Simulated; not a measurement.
# S, r2SCAN: a self-consistent calculation at fixed positions

Program: an electronic-structure code (development build), plane waves with its own PAW datasets. The cell is a known structure type with other elements put in, then strained and with its atoms displaced. It was generated, and needn't be a real material.

## Input

Lengths are in Å, energies in eV and positions fractional. Keys for the starting density, mixing and convergence are left out.

```yaml
crystal:
  lattice:
    - [-1.863059, 1.905924, 1.449222]
    - [1.941333, -1.910519, 1.549871]
    - [1.80223, 1.84969, -1.454803]
  atoms:
    - { symbol: S, position: [0.861484, 0.910039, 0.87964] }
kpoints:
  mp_grid: { grid: [8, 7, 7], shift: [0.5, 0.5, 0.5] }
magnetization:
  spin_polarized: false
scf:
  occupations: { method: fermi_dirac }
  lower_state_search: "off"
hamiltonian:
  pseudopotentials: { kind: paw }
  xc: r2scan
basis:
  ecutwfc: 500
```

## Result

- Free energy: -904.2553 eV per cell, -904.2553 eV per atom (its zero depends on the PAW datasets)
- Energy extrapolated to zero smearing: -904.2343 eV per cell
- Valence electrons: 6
- k-points at the start of the run: 196
- Spin: not polarised

Electrons near each atom are the smooth valence density's integral over a sphere (radii in Å: S 1.32). The spheres may overlap, only waves up to 11 Å⁻¹ are summed, and the values aren't ionic charges.

| Atom | Electrons |
|---|---|
| S 1 | 4.77 |

Long-wave Fourier components of the smooth valence density, as its integral over the cell times exp(-iG·r), in electrons:

| h k l | d, Å | Re | Im |
|---|---|---|---|
| 1 -1 0 | 2.693 | 1.86 | 0.59 |
| 0 0 1 | 2.607 | 1.34 | 1.26 |
| 0 1 0 | 2.399 | 1.25 | 0.79 |
| 0 1 -1 | 2.344 | 1.36 | -0.26 |
| 1 0 0 | 2.340 | 0.90 | 1.06 |
| 1 0 -1 | 2.281 | 1.28 | 0.15 |
| 1 -1 1 | 1.877 | 0.25 | 0.45 |
| 1 -1 -1 | 1.869 | 0.45 | -0.22 |
| 1 1 -1 | 1.498 | 0.04 | 0.03 |
| 2 -1 -1 | 1.446 | -0.03 | -0.01 |
| 0 1 -2 | 1.437 | -0.01 | 0.02 |
| 1 0 -2 | 1.420 | -0.03 | 0.02 |
| 2 -2 0 | 1.346 | -0.10 | -0.07 |
| 0 2 -1 | 1.331 | -0.11 | -0.04 |

This state isn't known to be the ground state.
